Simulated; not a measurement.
# Ir4Sb4S4, a composed functional: a self-consistent calculation at fixed positions

Program: an electronic-structure code (development build), plane waves with its own PAW datasets. The cell is strained, with displaced atoms. It was generated, and needn't be a real material.

## Input

Lengths are in Å, energies in eV and positions fractional. Keys for the starting density, mixing and convergence are left out.

```yaml
crystal:
  lattice:
    - [6.153714, 0.205314, -0.133232]
    - [0.205314, 6.086628, -0.059813]
    - [-0.133232, -0.059813, 6.115168]
  atoms:
    - { symbol: Ir, position: [0.032524, 0.248513, 0.036543] }
    - { symbol: Ir, position: [0.007531, 0.727449, 0.513289] }
    - { symbol: Ir, position: [0.53008, 0.318234, 0.540089] }
    - { symbol: Ir, position: [0.499649, 0.781303, 0.010394] }
    - { symbol: Sb, position: [0.394076, 0.589731, 0.337938] }
    - { symbol: Sb, position: [0.665593, 0.363194, 0.867696] }
    - { symbol: Sb, position: [0.063975, 0.6013, 0.907016] }
    - { symbol: Sb, position: [0.862182, 0.415485, 0.390224] }
    - { symbol: S, position: [0.629938, 0.897316, 0.627946] }
    - { symbol: S, position: [0.36932, 0.146161, 0.146442] }
    - { symbol: S, position: [0.926534, 0.86086, 0.134379] }
    - { symbol: S, position: [0.115071, 0.117877, 0.578432] }
kpoints:
  mp_grid: { grid: [3, 3, 3], shift: [0.5, 0.5, 0.5] }
magnetization:
  spin_polarized: false
scf:
  occupations: { method: cold, width: 0.0103 }
  lower_state_search: "off"
hamiltonian:
  pseudopotentials: { kind: paw }
  xc: { exchange: { pbe: 0.83, rpw86: 0.17 }, correlation: pbe }
basis:
  ecutwfc: 420
```

## Result

- Free energy: -77378.3007 eV per cell, -6448.1917 eV per atom (its zero depends on the PAW datasets)
- Energy extrapolated to zero smearing: -77378.3007 eV per cell
- Valence electrons: 152
- k-points at the start of the run: 14
- Spin: not polarised

Electrons near each atom are the smooth valence density's integral over a sphere (radii in Å: Ir 1.40, Sb 1.40, S 1.32). The spheres may overlap, only waves up to 11 Å⁻¹ are summed, and the values aren't ionic charges.

| Atom | Electrons |
|---|---|
| Ir 1 | 16.43 |
| Ir 2 | 16.31 |
| Ir 3 | 16.82 |
| Ir 4 | 15.91 |
| Sb 5 | 13.67 |
| Sb 6 | 13.71 |
| Sb 7 | 13.62 |
| Sb 8 | 13.72 |
| S 9 | 5.22 |
| S 10 | 5.51 |
| S 11 | 5.52 |
| S 12 | 5.23 |

Long-wave Fourier components of the smooth valence density, as its integral over the cell times exp(-iG·r), in electrons:

| h k l | d, Å | Re | Im |
|---|---|---|---|
| 1 0 0 | 6.139 | 4.76 | 5.85 |
| 0 0 1 | 6.110 | 1.26 | -3.56 |
| 0 1 0 | 6.076 | -32.2 | -1.25 |
| 1 1 0 | 4.469 | 9.44 | -3.40 |
| 1 0 -1 | 4.426 | 10.9 | -3.97 |
| 0 1 -1 | 4.346 | 4.89 | -1.38 |
| 0 1 1 | 4.271 | 11.1 | 2.55 |
| 1 0 1 | 4.242 | -5.46 | -5.51 |
| 1 -1 0 | 4.182 | -12.6 | -7.49 |
| 1 1 -1 | 3.685 | 0.87 | -24.7 |
| 1 1 1 | 3.534 | -22.3 | -25.4 |
| 1 -1 -1 | 3.478 | -20.5 | 33.7 |
| 1 -1 1 | 3.424 | 9.72 | 22.1 |
| 2 0 0 | 3.070 | 43.3 | -6.08 |

This state isn't known to be the ground state.
